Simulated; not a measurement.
# CrF6Mg, a composed functional: a self-consistent calculation at fixed positions

Program: an electronic-structure code (development build), plane waves with its own PAW datasets. The cell matches entry 1525281 of the Crystallography Open Database, at 0.979 times its volume per atom.

## Input

Lengths are in Å, energies in eV and positions fractional. Keys for the starting density, mixing and convergence are left out.

```yaml
crystal:
  lattice:
    - [5.055851, 0.0, 0.0]
    - [-2.527925, 4.3785, 0.0]
    - [0.0, -2.918996, 4.350753]
  atoms:
    - { symbol: Cr, position: [0.0, 0.0, 0.0] }
    - { symbol: F, position: [0.245, 0.9, 0.76] }
    - { symbol: F, position: [0.86, 0.105, 0.76] }
    - { symbol: F, position: [0.655, 0.515, 0.76] }
    - { symbol: F, position: [0.755, 0.1, 0.24] }
    - { symbol: F, position: [0.14, 0.895, 0.24] }
    - { symbol: F, position: [0.345, 0.485, 0.24] }
    - { symbol: Mg, position: [0.5, 0.0, 0.5] }
kpoints:
  mp_grid: { grid: [3, 3, 3], shift: [0, 0, 0] }
magnetization:
  spin_polarized: false
scf:
  occupations: { method: fermi_dirac }
hamiltonian:
  pseudopotentials: { kind: paw }
  xc: { preset: r2scan0, exx: 0.212 }
basis:
  ecutwfc: 500
```

## Result

The hybrid ran on the mesh above. Its free energy and density were then corrected to a 4×5×4 mesh, by adding the change that an r2SCAN run showed between the two meshes.

- Free energy: -10168.3039 eV per cell, -1271.0380 eV per atom (its zero depends on the PAW datasets)
- Valence electrons: 66
- k-points at the start of the run: 6
- Spin: not polarised

Electrons near each atom are the smooth valence density's integral over a sphere (radii in Å: Cr 1.40, F 0.96, Mg 1.40). The spheres may overlap, only waves up to 11 Å⁻¹ are summed, and the values aren't ionic charges.

| Atom | Electrons |
|---|---|
| Cr 1 | 14.91 |
| F 2 | 6.79 |
| F 3 | 6.79 |
| F 4 | 6.79 |
| F 5 | 6.79 |
| F 6 | 6.79 |
| F 7 | 6.79 |
| Mg 8 | 10.11 |

Long-wave Fourier components of the smooth valence density, as its integral over the cell times exp(-iG·r), in electrons:

| h k l | d, Å | Re | Im |
|---|---|---|---|
| 0 0 1 | 4.351 | 5.22 | 0.00 |
| 1 0 0 | 4.151 | 4.04 | 0.00 |
| 1 -1 0 | 4.151 | 4.04 | 0.00 |
| 0 1 -1 | 4.151 | 4.04 | 0.00 |
| 1 0 -1 | 3.636 | 24.8 | 0.00 |
| 1 -1 1 | 3.636 | 24.8 | 0.00 |
| 0 1 0 | 3.636 | 24.8 | 0.00 |
| 1 0 1 | 2.616 | 8.92 | 0.00 |
| 0 1 -2 | 2.616 | 8.92 | 0.00 |
| 1 -1 -1 | 2.616 | 8.92 | 0.00 |
| 2 -1 0 | 2.528 | 1.54 | 0.00 |
| 1 1 -1 | 2.528 | 1.54 | 0.00 |
| 1 -2 1 | 2.528 | 1.54 | 0.00 |
| 0 1 1 | 2.242 | 0.84 | 0.00 |

This state isn't known to be the ground state.
